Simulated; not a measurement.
# Ni2Se6, PBE: a self-consistent calculation at fixed positions

Program: an electronic-structure code (development build), plane waves with its own PAW datasets. The cell is a known structure type with other elements put in, at an estimated volume. It was generated, and needn't be a real material.

## Input

Lengths are in Å, energies in eV and positions fractional. Keys for the starting density, mixing and convergence are left out.

```yaml
crystal:
  lattice:
    - [5.730657, 0.0, 0.0]
    - [0.0, 5.730657, 0.0]
    - [0.0, 0.0, 5.730657]
  atoms:
    - { symbol: Ni, position: [0.0, 0.0, 0.0] }
    - { symbol: Ni, position: [0.5, 0.5, 0.5] }
    - { symbol: Se, position: [0.25, 0.0, 0.5] }
    - { symbol: Se, position: [0.5, 0.75, 0.0] }
    - { symbol: Se, position: [0.75, 0.0, 0.5] }
    - { symbol: Se, position: [0.5, 0.25, 0.0] }
    - { symbol: Se, position: [0.0, 0.5, 0.75] }
    - { symbol: Se, position: [0.0, 0.5, 0.25] }
kpoints:
  mp_grid: { grid: [3, 3, 3], shift: [0.0, 0.0, 0.0] }
magnetization:
  spin_polarized: false
scf:
  occupations: { method: fermi_dirac, width: 0.103 }
  lower_state_search: "off"
hamiltonian:
  pseudopotentials: { kind: paw }
  xc: pbe
basis:
  ecutwfc: 420
```

## Result

- Free energy: -44486.5641 eV per cell, -5560.8205 eV per atom (its zero depends on the PAW datasets)
- Energy extrapolated to zero smearing: -44486.2866 eV per cell
- Valence electrons: 132
- k-points at the start of the run: 4
- Spin: not polarised

Electrons near each atom are the smooth valence density's integral over a sphere (radii in Å: Ni 1.38, Se 1.40). The spheres may overlap, only waves up to 11 Å⁻¹ are summed, and the values aren't ionic charges.

| Atom | Electrons |
|---|---|
| Ni 1 | 16.82 |
| Ni 2 | 16.82 |
| Se 3 | 14.55 |
| Se 4 | 14.55 |
| Se 5 | 14.55 |
| Se 6 | 14.55 |
| Se 7 | 14.55 |
| Se 8 | 14.55 |

Long-wave Fourier components of the smooth valence density, as its integral over the cell times exp(-iG·r), in electrons:

| h k l | d, Å | Re | Im |
|---|---|---|---|
| 0 1 1 | 4.052 | 5.08 | 0.00 |
| 0 1 -1 | 4.052 | 5.08 | 0.00 |
| 1 0 1 | 4.052 | 5.08 | 0.00 |
| 1 0 -1 | 4.052 | 5.08 | 0.00 |
| 1 1 0 | 4.052 | 5.08 | 0.00 |
| 1 -1 0 | 4.052 | 5.08 | 0.00 |
| 0 0 2 | 2.865 | 47.0 | 0.00 |
| 0 2 0 | 2.865 | 47.0 | 0.00 |
| 2 0 0 | 2.865 | 47.0 | 0.00 |
| 0 1 2 | 2.563 | 38.6 | 0.00 |
| 0 1 -2 | 2.563 | 38.6 | 0.00 |
| 0 2 1 | 2.563 | -38.6 | 0.00 |
| 0 2 -1 | 2.563 | -38.6 | 0.00 |
| 1 0 2 | 2.563 | -38.6 | 0.00 |

This state isn't known to be the ground state.
